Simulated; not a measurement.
# VF6Cs2Tl, PBE0: a self-consistent calculation at fixed positions

Program: an electronic-structure code (development build), plane waves with its own PAW datasets. The cell is strained, with displaced atoms. It was generated, and needn't be a real material.

## Input

Lengths are in Å, energies in eV and positions fractional. Keys for the starting density, mixing and convergence are left out.

```yaml
crystal:
  lattice:
    - [0.009182, 4.48176, 4.473178]
    - [4.470129, 0.080376, 4.401984]
    - [4.530388, 4.470825, 0.020117]
  atoms:
    - { symbol: V, position: [0.969752, 0.987682, 0.019086] }
    - { symbol: F, position: [0.801182, 0.230463, 0.172868] }
    - { symbol: F, position: [0.213693, 0.814973, 0.204732] }
    - { symbol: F, position: [0.206729, 0.762894, 0.803902] }
    - { symbol: F, position: [0.778431, 0.217658, 0.793568] }
    - { symbol: F, position: [0.207052, 0.215914, 0.778351] }
    - { symbol: F, position: [0.76916, 0.830462, 0.185743] }
    - { symbol: Cs, position: [0.26473, 0.23822, 0.259087] }
    - { symbol: Cs, position: [0.725723, 0.775043, 0.744096] }
    - { symbol: Tl, position: [0.490971, 0.495452, 0.49005] }
kpoints:
  mp_grid: { grid: [2, 2, 2], shift: [0, 0, 0] }
magnetization:
  spin_polarized: false
scf:
  occupations: { method: fermi_dirac, width: 0.0102 }
hamiltonian:
  pseudopotentials: { kind: paw }
  xc: pbe0
total_charge: 1
basis:
  ecutwfc: 420
```

## Result

The hybrid ran on the mesh above. Its free energy and density were then corrected to a 4×4×4 mesh, by adding the change that a PBE run showed between the two meshes.

- Free energy: -30570.3951 eV per cell, -3057.0395 eV per atom (its zero depends on the PAW datasets)
- Valence electrons: 85
- k-points at the start of the run: 8
- Spin: not polarised

Electrons near each atom are the smooth valence density's integral over a sphere (radii in Å: V 1.40, F 0.96, Cs 1.40, Tl 1.40). The spheres may overlap, only waves up to 11 Å⁻¹ are summed, and the values aren't ionic charges.

| Atom | Electrons |
|---|---|
| V 1 | 14.15 |
| F 2 | 6.76 |
| F 3 | 6.73 |
| F 4 | 6.72 |
| F 5 | 6.75 |
| F 6 | 6.72 |
| F 7 | 6.88 |
| Cs 8 | 6.68 |
| Cs 9 | 6.68 |
| Tl 10 | 11.16 |

Long-wave Fourier components of the smooth valence density, as its integral over the cell times exp(-iG·r), in electrons:

| h k l | d, Å | Re | Im |
|---|---|---|---|
| 1 1 1 | 5.184 | 9.52 | 0.09 |
| 1 0 0 | 5.170 | 7.75 | 1.34 |
| 0 0 1 | 5.152 | 12.3 | -0.87 |
| 0 1 0 | 5.060 | 11.5 | -0.71 |
| 0 1 1 | 4.495 | 23.0 | -1.67 |
| 1 0 1 | 4.435 | 22.6 | 4.20 |
| 1 1 0 | 4.427 | 22.9 | 3.17 |
| 1 1 2 | 3.182 | 14.1 | 2.71 |
| 1 0 -1 | 3.173 | 14.7 | 4.09 |
| 2 1 1 | 3.166 | 12.3 | 4.05 |
| 1 2 1 | 3.136 | 13.0 | 0.67 |
| 1 -1 0 | 3.132 | 12.4 | 3.20 |
| 0 1 -1 | 3.101 | 14.3 | 3.82 |
| 0 1 2 | 2.719 | -2.29 | -3.61 |

This state isn't known to be the ground state.
